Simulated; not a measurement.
# Sn4Ti4Pt4, PBE: a self-consistent calculation at fixed positions

Program: an electronic-structure code (development build), plane waves with its own PAW datasets. The cell is strained, with displaced atoms. It was generated, and needn't be a real material.

## Input

Lengths are in Å, energies in eV and positions fractional. Keys for the starting density, mixing and convergence are left out.

```yaml
crystal:
  lattice:
    - [-3.036389, 3.025155, 6.062351]
    - [3.031308, -3.024625, 6.059546]
    - [3.02977, 3.020811, -0.001138]
  atoms:
    - { symbol: Sn, position: [0.247116, 0.23248, 0.976735] }
    - { symbol: Sn, position: [0.230475, 0.76297, 0.515935] }
    - { symbol: Sn, position: [0.740839, 0.254654, 0.505624] }
    - { symbol: Sn, position: [0.75636, 0.739679, 0.00844] }
    - { symbol: Ti, position: [0.010614, 0.012696, 0.006723] }
    - { symbol: Ti, position: [0.025218, 0.478355, 0.485501] }
    - { symbol: Ti, position: [0.506768, 0.981693, 0.510473] }
    - { symbol: Ti, position: [0.499064, 0.478783, 0.032012] }
    - { symbol: Pt, position: [0.119145, 0.115801, 0.50792] }
    - { symbol: Pt, position: [0.147916, 0.601488, 0.999559] }
    - { symbol: Pt, position: [0.629095, 0.107873, 0.996727] }
    - { symbol: Pt, position: [0.618477, 0.640707, 0.447949] }
kpoints:
  mp_grid: { grid: [3, 3, 4], shift: [0.5, 0.0, 0.0] }
magnetization:
  spin_polarized: false
scf:
  occupations: { method: fermi_dirac }
  lower_state_search: "off"
hamiltonian:
  pseudopotentials: { kind: paw }
  xc: pbe
basis:
  ecutwfc: 420
```

## Result

- Free energy: -84194.6743 eV per cell, -7016.2229 eV per atom (its zero depends on the PAW datasets)
- Energy extrapolated to zero smearing: -84194.6664 eV per cell
- Valence electrons: 176
- k-points at the start of the run: 19
- Spin: not polarised

Electrons near each atom are the smooth valence density's integral over a sphere (radii in Å: Sn 1.40, Ti 1.40, Pt 1.40). The spheres may overlap, only waves up to 11 Å⁻¹ are summed, and the values aren't ionic charges.

| Atom | Electrons |
|---|---|
| Sn 1 | 12.70 |
| Sn 2 | 12.66 |
| Sn 3 | 12.56 |
| Sn 4 | 12.66 |
| Ti 5 | 11.09 |
| Ti 6 | 10.99 |
| Ti 7 | 11.12 |
| Ti 8 | 11.08 |
| Pt 9 | 17.59 |
| Pt 10 | 17.41 |
| Pt 11 | 17.39 |
| Pt 12 | 17.45 |

Long-wave Fourier components of the smooth valence density, as the integral over the cell of the density times exp(-iG·r), in electrons:

| h k l | d, Å | Re | Im |
|---|---|---|---|
| 1 0 0 | 6.999 | -0.17 | -3.22 |
| 0 1 0 | 6.995 | 2.74 | -1.21 |
| 1 1 0 | 6.061 | -0.87 | -1.53 |
| 1 -1 0 | 4.284 | 1.16 | 5.53 |
| 0 0 1 | 4.278 | 0.57 | -3.55 |
| 2 1 0 | 3.656 | 2.35 | -4.34 |
| 1 0 -1 | 3.655 | -6.76 | -3.64 |
| 1 2 0 | 3.654 | 1.57 | -7.50 |
| 0 1 1 | 3.653 | 2.52 | 3.45 |
| 0 1 -1 | 3.646 | -6.67 | -8.81 |
| 1 0 1 | 3.646 | 3.96 | 3.30 |
| 2 0 0 | 3.499 | -6.67 | -55.9 |
| 0 2 0 | 3.497 | 0.44 | -44.4 |
| 1 1 -1 | 3.496 | -2.67 | 47.9 |

This state isn't known to be the ground state.
